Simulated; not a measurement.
# HfCs2C6, r2SCAN: a self-consistent calculation at fixed positions

Program: an electronic-structure code (development build), plane waves with its own PAW datasets. The cell is a known structure type with other elements put in, at an estimated volume. It was generated, and needn't be a real material.

## Input

Lengths are in Å, energies in eV and positions fractional. Keys for the starting density, mixing and convergence are left out.

```yaml
crystal:
  lattice:
    - [0.0, 4.350636, 4.350636]
    - [4.350636, 0.0, 4.350636]
    - [4.350636, 4.350636, 0.0]
  atoms:
    - { symbol: Hf, position: [0.0, 0.0, 0.0] }
    - { symbol: Cs, position: [0.25, 0.25, 0.25] }
    - { symbol: Cs, position: [0.75, 0.75, 0.75] }
    - { symbol: C, position: [0.765, 0.235, 0.235] }
    - { symbol: C, position: [0.235, 0.765, 0.235] }
    - { symbol: C, position: [0.235, 0.765, 0.765] }
    - { symbol: C, position: [0.765, 0.235, 0.765] }
    - { symbol: C, position: [0.235, 0.235, 0.765] }
    - { symbol: C, position: [0.765, 0.765, 0.235] }
kpoints:
  mp_grid: { grid: [4, 4, 4], shift: [0.0, 0.0, 0.0] }
magnetization:
  spin_polarized: false
scf:
  occupations: { method: fermi_dirac }
  lower_state_search: "off"
hamiltonian:
  pseudopotentials: { kind: paw }
  xc: r2scan
basis:
  ecutwfc: 500
```

## Result

- Free energy: -28585.3076 eV per cell, -3176.1453 eV per atom (its zero depends on the PAW datasets)
- Energy extrapolated to zero smearing: -28585.1598 eV per cell
- Valence electrons: 68
- k-points at the start of the run: 8
- Spin: not polarised

Electrons near each atom are the smooth valence density's integral over a sphere (radii in Å: Hf 1.40, Cs 1.40, C 1.06). The spheres may overlap, only waves up to 11 Å⁻¹ are summed, and the values aren't ionic charges.

| Atom | Electrons |
|---|---|
| Hf 1 | 25.43 |
| Cs 2 | 6.76 |
| Cs 3 | 6.76 |
| C 4 | 3.26 |
| C 5 | 3.26 |
| C 6 | 3.26 |
| C 7 | 3.26 |
| C 8 | 3.26 |
| C 9 | 3.26 |

Long-wave Fourier components of the smooth valence density, as its integral over the cell times exp(-iG·r), in electrons:

| h k l | d, Å | Re | Im |
|---|---|---|---|
| 0 0 1 | 5.024 | 23.9 | 0.00 |
| 0 1 0 | 5.024 | 23.9 | 0.00 |
| 1 0 0 | 5.024 | 23.9 | 0.00 |
| 1 1 1 | 5.024 | 23.9 | 0.00 |
| 0 1 1 | 4.351 | 17.1 | 0.00 |
| 1 0 1 | 4.351 | 17.1 | 0.00 |
| 1 1 0 | 4.351 | 17.1 | 0.00 |
| 0 1 -1 | 3.076 | 19.8 | 0.00 |
| 1 0 -1 | 3.076 | 19.8 | 0.00 |
| 1 1 2 | 3.076 | 19.8 | 0.00 |
| 1 -1 0 | 3.076 | 19.8 | 0.00 |
| 1 2 1 | 3.076 | 19.8 | 0.00 |
| 2 1 1 | 3.076 | 19.8 | 0.00 |
| 0 1 2 | 2.623 | 15.5 | 0.00 |

This state isn't known to be the ground state.
